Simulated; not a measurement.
# Ir2B2Ba, PBE: a self-consistent calculation at fixed positions

Program: an electronic-structure code (development build), plane waves with its own PAW datasets. The cell matches entry 7209455 of the Crystallography Open Database, at 1.044 times its volume per atom.

## Input

Lengths are in Å, energies in eV and positions fractional. Keys for the starting density, mixing and convergence are left out.

```yaml
crystal:
  lattice:
    - [0.0, 3.992581, 0.0]
    - [3.992581, 0.0, 0.0]
    - [1.99629, 1.99629, -5.786959]
  atoms:
    - { symbol: Ir, position: [0.75, 0.25, 0.5] }
    - { symbol: Ir, position: [0.25, 0.75, 0.5] }
    - { symbol: B, position: [0.375, 0.375, 0.25] }
    - { symbol: B, position: [0.625, 0.625, 0.75] }
    - { symbol: Ba, position: [0.0, 0.0, 0.0] }
kpoints:
  mp_grid: { grid: [5, 5, 3], shift: [0.0, 0.0, 0.0] }
magnetization:
  spin_polarized: false
scf:
  occupations: { method: cold, width: 0.0506 }
  lower_state_search: "off"
hamiltonian:
  pseudopotentials: { kind: paw }
  xc: pbe
basis:
  ecutwfc: 420
```

## Result

- Free energy: -30130.8999 eV per cell, -6026.1800 eV per atom (its zero depends on the PAW datasets)
- Energy extrapolated to zero smearing: -30130.8993 eV per cell
- Valence electrons: 50
- k-points at the start of the run: 24
- Spin: not polarised

Electrons near each atom are the smooth valence density's integral over a sphere (radii in Å: Ir 1.40, B 1.15, Ba 1.40). The spheres may overlap, only waves up to 11 Å⁻¹ are summed, and the values aren't ionic charges.

| Atom | Electrons |
|---|---|
| Ir 1 | 15.79 |
| Ir 2 | 15.79 |
| B 3 | 2.38 |
| B 4 | 2.38 |
| Ba 5 | 7.41 |

Long-wave Fourier components of the smooth valence density, as its integral over the cell times exp(-iG·r), in electrons:

| h k l | d, Å | Re | Im |
|---|---|---|---|
| 0 0 1 | 5.787 | -22.0 | 0.00 |
| 0 1 0 | 3.774 | 2.35 | 0.00 |
| 0 1 1 | 3.774 | 2.35 | 0.00 |
| 1 0 0 | 3.774 | 2.35 | 0.00 |
| 1 0 1 | 3.774 | 2.35 | 0.00 |
| 0 0 2 | 2.893 | 19.7 | 0.00 |
| 1 -1 0 | 2.823 | -13.2 | 0.00 |
| 1 1 1 | 2.823 | -13.2 | 0.00 |
| 0 1 2 | 2.774 | 4.44 | 0.00 |
| 0 1 -1 | 2.774 | 4.44 | 0.00 |
| 1 0 2 | 2.774 | 4.44 | 0.00 |
| 1 0 -1 | 2.774 | 4.44 | 0.00 |
| 1 -1 1 | 2.537 | 18.8 | 0.00 |
| 1 -1 -1 | 2.537 | 18.8 | 0.00 |

This state isn't known to be the ground state.
